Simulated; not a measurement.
# Ge5S2Pt, ωPBEh: a self-consistent calculation at fixed positions

Program: an electronic-structure code (development build), plane waves with its own PAW datasets. The cell is a crystal's, with a point defect. It was generated, and needn't be a real material.

## Input

Lengths are in Å, energies in eV and positions fractional. Keys for the starting density, mixing and convergence are left out.

```yaml
crystal:
  lattice:
    - [4.059485, -0.003487, 0.004293]
    - [-0.506824, 6.376671, -0.005764]
    - [-1.068407, -1.974049, 7.319833]
  atoms:
    - { symbol: Ge, position: [0.241805, 0.193427, 0.446861] }
    - { symbol: Ge, position: [0.744123, 0.802163, 0.554146] }
    - { symbol: S, position: [0.303885, 0.233141, 0.214446] }
    - { symbol: S, position: [0.670346, 0.751766, 0.778471] }
    - { symbol: Ge, position: [0.701271, 0.863707, 0.163476] }
    - { symbol: Pt, position: [0.003332, 0.986159, 0.995069] }
    - { symbol: Ge, position: [0.100744, 0.498134, 0.231047] }
    - { symbol: Ge, position: [0.909074, 0.510603, 0.795529] }
kpoints:
  mp_grid: { grid: [3, 2, 2], shift: [0, 0, 0] }
magnetization:
  spin_polarized: false
scf:
  occupations: { method: fermi_dirac }
hamiltonian:
  pseudopotentials: { kind: paw }
  xc: wpbeh
total_charge: -1
basis:
  ecutwfc: 420
```

## Result

The hybrid ran on the mesh above. Its free energy and density were then corrected to a 5×3×3 mesh, by adding the change that a PBE run showed between the two meshes.

- Free energy: -35779.8971 eV per cell, -4472.4871 eV per atom (its zero depends on the PAW datasets)
- Valence electrons: 101
- k-points at the start of the run: 8
- Spin: not polarised

Electrons near each atom are the smooth valence density's integral over a sphere (radii in Å: Ge 1.40, S 1.32, Pt 1.40). The spheres may overlap, only waves up to 11 Å⁻¹ are summed, and the values aren't ionic charges.

| Atom | Electrons |
|---|---|
| Ge 1 | 13.26 |
| Ge 2 | 13.30 |
| S 3 | 6.50 |
| S 4 | 6.54 |
| Ge 5 | 13.11 |
| Pt 6 | 17.70 |
| Ge 7 | 13.19 |
| Ge 8 | 13.21 |

Long-wave Fourier components of the smooth valence density, as its integral over the cell times exp(-iG·r), in electrons:

| h k l | d, Å | Re | Im |
|---|---|---|---|
| 0 0 1 | 7.319 | 5.85 | -10.9 |
| 0 1 0 | 6.155 | 7.85 | 11.7 |
| 0 1 -1 | 5.466 | 16.5 | 12.5 |
| 0 1 1 | 4.201 | -2.16 | -0.37 |
| 1 0 0 | 3.992 | 25.4 | 9.44 |
| 1 0 -1 | 3.774 | 30.7 | 3.40 |
| 0 0 2 | 3.660 | -1.04 | -5.79 |
| 0 1 -2 | 3.584 | 17.2 | 5.36 |
| 1 -1 0 | 3.547 | 26.7 | 8.52 |
| 1 0 1 | 3.286 | -2.03 | 7.76 |
| 1 1 -1 | 3.249 | 6.61 | -4.75 |
| 1 -1 1 | 3.199 | 8.21 | -2.31 |
| 1 -1 -1 | 3.186 | -20.1 | 5.62 |
| 1 1 0 | 3.181 | -38.4 | 4.01 |

This state isn't known to be the ground state.
